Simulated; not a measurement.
# Li3LaBi2, r2SCAN: a self-consistent calculation at fixed positions

Program: an electronic-structure code (development build), plane waves with its own PAW datasets. The cell is strained, with displaced atoms. It was generated, and needn't be a real material.

## Input

Lengths are in Å, energies in eV and positions fractional. Keys for the starting density, mixing and convergence are left out.

```yaml
crystal:
  lattice:
    - [4.579136, 0.018903, -0.064602]
    - [-2.273198, 4.085168, 0.111636]
    - [-0.103658, 0.146991, 7.78981]
  atoms:
    - { symbol: Li, position: [0.328465, 0.674632, 0.65581] }
    - { symbol: Li, position: [0.674807, 0.33785, 0.36051] }
    - { symbol: Li, position: [0.982536, 0.992533, 0.500267] }
    - { symbol: La, position: [0.992895, 0.982387, 0.001594] }
    - { symbol: Bi, position: [0.327768, 0.680723, 0.26958] }
    - { symbol: Bi, position: [0.683611, 0.340597, 0.754841] }
kpoints:
  mp_grid: { grid: [5, 5, 3], shift: [0.5, 0.0, 0.0] }
magnetization:
  spin_polarized: false
scf:
  occupations: { method: fermi_dirac, width: 0.1155 }
  lower_state_search: "off"
hamiltonian:
  pseudopotentials: { kind: paw }
  xc: r2scan
basis:
  ecutwfc: 500
```

## Result

- Free energy: -31707.3402 eV per cell, -5284.5567 eV per atom (its zero depends on the PAW datasets)
- Energy extrapolated to zero smearing: -31707.3362 eV per cell
- Valence electrons: 50
- k-points at the start of the run: 38
- Spin: not polarised

Electrons near each atom are the smooth valence density's integral over a sphere (radii in Å: Li 1.40, La 1.40, Bi 1.40). The spheres may overlap, only waves up to 11 Å⁻¹ are summed, and the values aren't ionic charges.

| Atom | Electrons |
|---|---|
| Li 1 | 2.73 |
| Li 2 | 2.73 |
| Li 3 | 2.46 |
| La 4 | 8.13 |
| Bi 5 | 13.06 |
| Bi 6 | 13.07 |

Long-wave Fourier components of the smooth valence density, as its integral over the cell times exp(-iG·r), in electrons:

| h k l | d, Å | Re | Im |
|---|---|---|---|
| 0 0 1 | 7.783 | 2.00 | 0.16 |
| 0 1 0 | 4.092 | -4.13 | 1.54 |
| 1 0 0 | 4.011 | -3.08 | 0.84 |
| 1 -1 0 | 3.980 | -6.31 | -0.69 |
| 0 0 2 | 3.892 | -13.4 | 3.10 |
| 0 1 1 | 3.681 | 18.9 | -1.92 |
| 1 -1 -1 | 3.607 | -7.71 | -1.73 |
| 1 0 -1 | 3.573 | 18.7 | 0.70 |
| 0 1 -1 | 3.566 | -9.00 | 0.41 |
| 1 0 1 | 3.557 | -9.31 | 1.57 |
| 1 -1 1 | 3.484 | 17.1 | -1.18 |
| 0 1 2 | 2.876 | 14.8 | -1.41 |
| 1 -1 -2 | 2.844 | 12.5 | 1.40 |
| 1 0 -2 | 2.800 | 13.8 | 1.33 |

This state isn't known to be the ground state.
